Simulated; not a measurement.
# Er2Hg6, PBE: a self-consistent calculation at fixed positions

Program: an electronic-structure code (development build), plane waves with its own PAW datasets. The cell is a known structure type with other elements put in, at an estimated volume. It was generated, and needn't be a real material.

## Input

Lengths are in Å, energies in eV and positions fractional. Keys for the starting density, mixing and convergence are left out.

```yaml
crystal:
  lattice:
    - [4.61480321, 4.61480321, 0.0]
    - [4.61480321, -4.61480321, 0.0]
    - [0.0, 0.0, 4.61480321]
  atoms:
    - { symbol: Er, position: [0.0, 0.0, 0.0], spin: 3.0 }
    - { symbol: Er, position: [0.5, 0.5, 0.0], spin: 3.0 }
    - { symbol: Hg, position: [0.25, 0.75, 0.5], spin: 0.0 }
    - { symbol: Hg, position: [0.75, 0.25, 0.5], spin: 0.0 }
    - { symbol: Hg, position: [0.25, 0.25, 0.5], spin: 0.0 }
    - { symbol: Hg, position: [0.75, 0.75, 0.5], spin: 0.0 }
    - { symbol: Hg, position: [0.0, 0.5, 0.0], spin: 0.0 }
    - { symbol: Hg, position: [0.5, 0.0, 0.0], spin: 0.0 }
kpoints:
  mp_grid: { grid: [3, 3, 4], shift: [0.5, 0.5, 0.5] }
magnetization:
  spin_polarized: true
scf:
  occupations: { method: fermi_dirac, width: 0.0111 }
hamiltonian:
  pseudopotentials: { kind: paw }
  xc: pbe
basis:
  ecutwfc: 420
```

## Result

- Free energy: -107058.0864 eV per cell, -13382.2608 eV per atom (its zero depends on the PAW datasets)
- Energy extrapolated to zero smearing: -107058.0784 eV per cell
- Valence electrons: 164
- k-points at the start of the run: 18 (the crystal's symmetry wasn't imposed)
- Spin: collinear
- Total spin moment of the cell: about 4.7 μB

Electrons near each atom are the smooth valence density's integral over a sphere (radii in Å: Er 1.40, Hg 1.40). The spheres may overlap, only waves up to 11 Å⁻¹ are summed, and the values aren't ionic charges. The spin moments are the program's own, from other spheres that don't overlap.

| Atom | Electrons | Spin moment, μB |
|---|---|---|
| Er 1 | 19.85 | 2.42 |
| Er 2 | 19.85 | 2.42 |
| Hg 3 | 18.58 | -0.02 |
| Hg 4 | 18.58 | -0.02 |
| Hg 5 | 18.58 | -0.02 |
| Hg 6 | 18.58 | -0.02 |
| Hg 7 | 18.58 | -0.02 |
| Hg 8 | 18.58 | -0.02 |

Long-wave Fourier components of the smooth valence density, as the integral over the cell of the density times exp(-iG·r), in electrons:

| h k l | d, Å | Re | Im |
|---|---|---|---|
| 0 0 1 | 4.615 | 3.34 | 0.00 |
| 1 1 0 | 4.615 | 3.35 | 0.00 |
| 1 -1 0 | 4.615 | 3.36 | 0.00 |
| 0 2 0 | 3.263 | 3.70 | 0.00 |
| 1 1 1 | 3.263 | 3.71 | 0.00 |
| 1 1 -1 | 3.263 | 3.71 | 0.00 |
| 1 -1 1 | 3.263 | 3.72 | 0.00 |
| 1 -1 -1 | 3.263 | 3.71 | 0.00 |
| 2 0 0 | 3.263 | 3.70 | 0.00 |
| 0 2 1 | 2.664 | 93.7 | 0.00 |
| 0 2 -1 | 2.664 | 93.8 | 0.00 |
| 2 0 1 | 2.664 | 93.8 | 0.00 |
| 2 0 -1 | 2.664 | 93.7 | 0.00 |
| 0 0 2 | 2.307 | 80.7 | 0.00 |

This state isn't known to be the ground state. An open f shell has many self-consistent states, and a run often ends in a higher one.
